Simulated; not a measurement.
# LaFe2As2, PBE with spin-orbit coupling: a self-consistent calculation at fixed positions

Program: an electronic-structure code (development build), plane waves with its own PAW datasets. The cell is a known structure type with other elements put in, at an estimated volume. It was generated, and needn't be a real material.

## Input

Lengths are in Å, energies in eV and positions fractional. Keys for the starting density, mixing and convergence are left out.

```yaml
crystal:
  lattice:
    - [-2.759967, 2.729885, 0.0]
    - [0.0, 2.729885, 6.08392]
    - [2.759967, 2.729885, 0.0]
  atoms:
    - { symbol: La, position: [0.0, 0.0, 0.0] }
    - { symbol: Fe, position: [0.75, 0.5, 0.25] }
    - { symbol: Fe, position: [0.25, 0.5, 0.75] }
    - { symbol: As, position: [0.6388, 0.7224, 0.6388] }
    - { symbol: As, position: [0.3612, 0.2776, 0.3612] }
kpoints:
  mp_grid: { grid: [5, 3, 5], shift: [0.5, 0.0, 0.5] }
magnetization:
  noncollinear: true
  spin_orbit: true
scf:
  occupations: { method: fermi_dirac }
hamiltonian:
  pseudopotentials: { kind: paw_fr }
  xc: pbe
basis:
  ecutwfc: 420
```

## Result

- Free energy: -24932.4973 eV per cell, -4986.4995 eV per atom (its zero depends on the PAW datasets)
- Energy extrapolated to zero smearing: -24932.3970 eV per cell
- Valence electrons: 73
- k-points at the start of the run: 24
- Spin: spinor wavefunctions, with every site's spin moment under 0.01 μB

Electrons near each atom are the smooth valence density's integral over a sphere (radii in Å: La 1.40, Fe 1.40, As 1.40). The spheres may overlap, only waves up to 11 Å⁻¹ are summed, and the values aren't ionic charges.

| Atom | Electrons |
|---|---|
| La 1 | 8.21 |
| Fe 2 | 15.98 |
| Fe 3 | 15.98 |
| As 4 | 14.44 |
| As 5 | 14.44 |

Long-wave Fourier components of the smooth valence density, as the integral over the cell of the density times exp(-iG·r), in electrons:

| h k l | d, Å | Re | Im |
|---|---|---|---|
| 0 1 0 | 6.084 | -25.6 | 0.00 |
| 0 0 1 | 3.698 | -9.19 | 0.00 |
| 0 1 1 | 3.698 | -9.19 | 0.00 |
| 1 0 0 | 3.698 | -9.19 | 0.00 |
| 1 1 0 | 3.698 | -9.19 | 0.00 |
| 0 2 0 | 3.042 | 8.01 | 0.00 |
| 0 1 -1 | 2.804 | 20.1 | 0.00 |
| 0 2 1 | 2.804 | 20.1 | 0.00 |
| 1 2 0 | 2.804 | 20.1 | 0.00 |
| 1 -1 0 | 2.804 | 20.1 | 0.00 |
| 1 0 -1 | 2.760 | 0.60 | 0.00 |
| 1 1 1 | 2.730 | 0.54 | 0.00 |
| 1 1 -1 | 2.513 | 20.2 | 0.00 |
| 1 -1 -1 | 2.513 | 20.2 | 0.00 |

A later search on this cell and these settings reached a state 9.9 meV per atom lower, so the state above isn't the ground state.
